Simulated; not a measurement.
# S4ZnIn2, PBE: a self-consistent calculation at fixed positions

Program: an electronic-structure code (development build), plane waves with its own PAW datasets. The cell is strained, with displaced atoms. It was generated, and needn't be a real material.

## Input

Lengths are in Å, energies in eV and positions fractional. Keys for the starting density, mixing and convergence are left out.

```yaml
crystal:
  lattice:
    - [3.759902, -0.012316, -0.035714]
    - [-1.890618, 3.223054, 0.011002]
    - [-1.998102, 1.053056, 12.061115]
  atoms:
    - { symbol: S, position: [0.44036, 0.525604, 0.375995] }
    - { symbol: S, position: [0.278447, 0.699842, 0.88306] }
    - { symbol: S, position: [0.880027, 0.140727, 0.615186] }
    - { symbol: S, position: [0.050773, 0.963638, 0.121515] }
    - { symbol: Zn, position: [0.397212, 0.597058, 0.187715] }
    - { symbol: In, position: [0.156916, 0.826767, 0.498125] }
    - { symbol: In, position: [0.944783, 0.07046, 0.808941] }
kpoints:
  mp_grid: { grid: [6, 6, 2], shift: [0.0, 0.5, 0.0] }
magnetization:
  spin_polarized: false
scf:
  occupations: { method: gaussian, width: 0.0268 }
  lower_state_search: "off"
hamiltonian:
  pseudopotentials: { kind: paw }
  xc: pbe
basis:
  ecutwfc: 420
```

## Result

- Free energy: -18125.8363 eV per cell, -2589.4052 eV per atom (its zero depends on the PAW datasets)
- Energy extrapolated to zero smearing: -18125.8363 eV per cell
- Valence electrons: 62
- k-points at the start of the run: 36
- Spin: not polarised

Electrons near each atom are the smooth valence density's integral over a sphere (radii in Å: S 1.32, Zn 1.40, In 1.40). The spheres may overlap, only waves up to 11 Å⁻¹ are summed, and the values aren't ionic charges.

| Atom | Electrons |
|---|---|
| S 1 | 5.39 |
| S 2 | 5.57 |
| S 3 | 5.52 |
| S 4 | 5.41 |
| Zn 5 | 11.62 |
| In 6 | 11.49 |
| In 7 | 11.88 |

Long-wave Fourier components of the smooth valence density, as its integral over the cell times exp(-iG·r), in electrons:

| h k l | d, Å | Re | Im |
|---|---|---|---|
| 0 0 1 | 12.044 | -3.41 | 0.19 |
| 0 0 2 | 6.022 | -3.32 | -0.08 |
| 0 0 3 | 4.015 | -26.3 | -0.28 |
| 1 -1 -1 | 3.246 | 5.87 | 11.6 |
| 1 0 0 | 3.218 | 6.71 | -12.1 |
| 0 1 0 | 3.205 | 4.72 | 10.3 |
| 1 0 -1 | 3.196 | 5.86 | -12.3 |
| 1 -1 0 | 3.196 | 6.68 | 11.2 |
| 0 1 1 | 3.165 | 6.46 | 11.3 |
| 1 -1 -2 | 3.076 | -10.4 | -15.5 |
| 0 1 -1 | 3.035 | -9.68 | -15.8 |
| 1 0 1 | 3.029 | -10.2 | 15.9 |
| 0 0 4 | 3.011 | -2.22 | 0.96 |
| 1 0 -2 | 2.974 | 4.49 | -6.86 |

This state isn't known to be the ground state.
